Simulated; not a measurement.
# Ni3In3Tb3Ga, r2SCAN: a self-consistent calculation at fixed positions

Program: an electronic-structure code (development build), plane waves with its own PAW datasets. The cell is a crystal's, with a point defect. It was generated, and needn't be a real material.

## Input

Lengths are in Å, energies in eV and positions fractional. Keys for the starting density, mixing and convergence are left out.

```yaml
crystal:
  lattice:
    - [7.676305, -0.118665, 0.033213]
    - [-3.940919, 6.891544, 0.013667]
    - [0.019135, 0.02014, 4.394563]
  atoms:
    - { symbol: Ni, position: [0.99658, 0.996331, 0.494993] }
    - { symbol: In, position: [0.239966, 0.000106, 0.994175] }
    - { symbol: In, position: [0.76152, 0.763963, 0.990602] }
    - { symbol: In, position: [0.000742, 0.243727, 0.997344] }
    - { symbol: Ni, position: [0.329436, 0.66686, 0.999165] }
    - { symbol: Ni, position: [0.66408, 0.334703, 0.003631] }
    - { symbol: Tb, position: [0.558204, 0.007115, 0.51349] }
    - { symbol: Tb, position: [0.452699, 0.448572, 0.510458] }
    - { symbol: Tb, position: [0.99298, 0.545957, 0.486405] }
    - { symbol: Ga, position: [0.040788, 0.267104, 0.499122] }
kpoints:
  mp_grid: { grid: [3, 3, 4], shift: [0.5, 0.0, 0.5] }
magnetization:
  spin_polarized: false
scf:
  occupations: { method: fermi_dirac, width: 0.0754 }
  lower_state_search: standard
hamiltonian:
  pseudopotentials: { kind: paw }
  xc: r2scan
basis:
  ecutwfc: 500
```

## Result

- Free energy: -68014.2227 eV per cell, -6801.4223 eV per atom (its zero depends on the PAW datasets)
- Energy extrapolated to zero smearing: -68014.0662 eV per cell
- Valence electrons: 163
- k-points at the start of the run: 18
- Spin: not polarised

Electrons near each atom are the smooth valence density's integral over a sphere (radii in Å: Ni 1.38, In 1.40, Tb 1.40, Ga 1.40). The spheres may overlap, only waves up to 11 Å⁻¹ are summed, and the values aren't ionic charges.

| Atom | Electrons |
|---|---|
| Ni 1 | 17.79 |
| In 2 | 11.41 |
| In 3 | 11.43 |
| In 4 | 11.89 |
| Ni 5 | 17.29 |
| Ni 6 | 17.31 |
| Tb 7 | 16.69 |
| Tb 8 | 16.74 |
| Tb 9 | 16.89 |
| Ga 10 | 13.42 |

Long-wave Fourier components of the smooth valence density, as its integral over the cell times exp(-iG·r), in electrons:

| h k l | d, Å | Re | Im |
|---|---|---|---|
| 0 1 0 | 6.830 | -3.80 | -12.8 |
| 1 -1 0 | 6.779 | -0.59 | 10.9 |
| 1 0 0 | 6.604 | 9.68 | -1.24 |
| 0 0 1 | 4.394 | -9.13 | 1.23 |
| 1 -2 0 | 3.969 | 12.7 | -0.33 |
| 1 1 0 | 3.864 | 18.9 | -8.67 |
| 2 -1 0 | 3.837 | 26.0 | 11.0 |
| 0 1 1 | 3.711 | -6.84 | 12.3 |
| 1 -1 1 | 3.693 | -10.5 | -8.75 |
| 1 -1 -1 | 3.682 | -8.85 | -10.9 |
| 0 1 -1 | 3.680 | -6.61 | 9.43 |
| 1 0 1 | 3.679 | -17.7 | -2.71 |
| 1 0 -1 | 3.638 | -17.8 | 3.68 |
| 0 2 0 | 3.415 | 15.7 | 3.31 |

This state isn't known to be the ground state.
